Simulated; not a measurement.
# GaFe3C, r2SCAN: a self-consistent calculation at fixed positions

Program: an electronic-structure code (development build), plane waves with its own PAW datasets. The cell is a known structure type with other elements put in, at an estimated volume. It was generated, and needn't be a real material.

## Input

Lengths are in Å, energies in eV and positions fractional. Keys for the starting density, mixing and convergence are left out.

```yaml
crystal:
  lattice:
    - [3.744371, 0.0, 0.0]
    - [0.0, 3.744371, 0.0]
    - [0.0, 0.0, 3.744371]
  atoms:
    - { symbol: Ga, position: [0.0, 0.0, 0.0] }
    - { symbol: Fe, position: [0.0, 0.5, 0.5] }
    - { symbol: Fe, position: [0.5, 0.0, 0.5] }
    - { symbol: Fe, position: [0.5, 0.5, 0.0] }
    - { symbol: C, position: [0.5, 0.5, 0.5] }
kpoints:
  mp_grid: { grid: [5, 5, 5], shift: [0.5, 0.5, 0.5] }
magnetization:
  spin_polarized: false
scf:
  occupations: { method: fermi_dirac, width: 0.0381 }
  lower_state_search: "off"
hamiltonian:
  pseudopotentials: { kind: paw }
  xc: r2scan
basis:
  ecutwfc: 500
```

## Result

- Free energy: -17498.1174 eV per cell, -3499.6235 eV per atom (its zero depends on the PAW datasets)
- Energy extrapolated to zero smearing: -17498.1037 eV per cell
- Valence electrons: 65
- k-points at the start of the run: 10
- Spin: not polarised

Electrons near each atom are the smooth valence density's integral over a sphere (radii in Å: Ga 1.40, Fe 1.40, C 1.06). The spheres may overlap, only waves up to 11 Å⁻¹ are summed, and the values aren't ionic charges.

| Atom | Electrons |
|---|---|
| Ga 1 | 12.25 |
| Fe 2 | 16.50 |
| Fe 3 | 16.50 |
| Fe 4 | 16.50 |
| C 5 | 4.45 |

Long-wave Fourier components of the smooth valence density, as its integral over the cell times exp(-iG·r), in electrons:

| h k l | d, Å | Re | Im |
|---|---|---|---|
| 0 0 1 | 3.744 | -5.47 | 0.00 |
| 0 1 0 | 3.744 | -5.47 | 0.00 |
| 1 0 0 | 3.744 | -5.47 | 0.00 |
| 0 1 1 | 2.648 | -0.16 | 0.00 |
| 0 1 -1 | 2.648 | -0.16 | 0.00 |
| 1 0 1 | 2.648 | -0.16 | 0.00 |
| 1 0 -1 | 2.648 | -0.16 | 0.00 |
| 1 1 0 | 2.648 | -0.16 | 0.00 |
| 1 -1 0 | 2.648 | -0.16 | 0.00 |
| 1 1 1 | 2.162 | 32.9 | 0.00 |
| 1 1 -1 | 2.162 | 32.9 | 0.00 |
| 1 -1 1 | 2.162 | 32.9 | 0.00 |
| 1 -1 -1 | 2.162 | 32.9 | 0.00 |
| 0 0 2 | 1.872 | 31.1 | 0.00 |

This state isn't known to be the ground state.
